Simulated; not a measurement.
# K2F2, BLYP: a self-consistent calculation at fixed positions

Program: an electronic-structure code (development build), plane waves with its own PAW datasets. The cell is strained, with displaced atoms. It was generated, and needn't be a real material.

## Input

Lengths are in Å, energies in eV and positions fractional. Keys for the starting density, mixing and convergence are left out.

```yaml
crystal:
  lattice:
    - [-2.807076, 5.527867, 2.885111]
    - [2.528454, -0.027463, 2.661415]
    - [2.613858, 2.723758, -0.112867]
  atoms:
    - { symbol: K, position: [0.997046, 0.997494, 0.998162] }
    - { symbol: K, position: [0.509468, 0.521035, 0.978313] }
    - { symbol: F, position: [0.255184, 0.752407, 0.496251] }
    - { symbol: F, position: [0.755247, 0.245365, 0.492729] }
kpoints:
  mp_grid: { grid: [3, 6, 6], shift: [0.0, 0.5, 0.0] }
magnetization:
  spin_polarized: false
scf:
  occupations: { method: cold, width: 0.0153 }
  lower_state_search: "off"
hamiltonian:
  pseudopotentials: { kind: paw }
  xc: blyp
basis:
  ecutwfc: 420
```

## Result

- Free energy: -4714.2744 eV per cell, -1178.5686 eV per atom (its zero depends on the PAW datasets)
- Energy extrapolated to zero smearing: -4714.2744 eV per cell
- Valence electrons: 32
- k-points at the start of the run: 54
- Spin: not polarised

Electrons near each atom are the smooth valence density's integral over a sphere (radii in Å: K 1.40, F 0.96). The spheres may overlap, only waves up to 11 Å⁻¹ are summed, and the values aren't ionic charges.

| Atom | Electrons |
|---|---|
| K 1 | 7.85 |
| K 2 | 7.85 |
| F 3 | 6.67 |
| F 4 | 6.68 |

Long-wave Fourier components of the smooth valence density, as its integral over the cell times exp(-iG·r), in electrons:

| h k l | d, Å | Re | Im |
|---|---|---|---|
| 1 0 0 | 6.496 | 0.01 | 0.58 |
| 1 0 1 | 3.314 | 0.14 | -0.26 |
| 0 1 0 | 3.251 | 0.31 | 0.80 |
| 2 0 0 | 3.248 | -0.83 | 0.32 |
| 0 0 1 | 3.205 | -0.89 | 0.39 |
| 0 1 1 | 3.118 | -0.38 | 0.11 |
| 1 -1 0 | 3.072 | -0.95 | 0.84 |
| 1 1 1 | 3.030 | -0.99 | -0.15 |
| 1 1 0 | 2.767 | 20.0 | -1.01 |
| 2 0 1 | 2.750 | 20.0 | -0.02 |
| 1 -1 -1 | 2.634 | 19.2 | -1.09 |
| 1 0 -1 | 2.573 | -0.03 | 0.88 |
| 2 1 1 | 2.481 | 0.34 | 0.73 |
| 2 -1 0 | 2.464 | -0.22 | 0.05 |

This state isn't known to be the ground state.
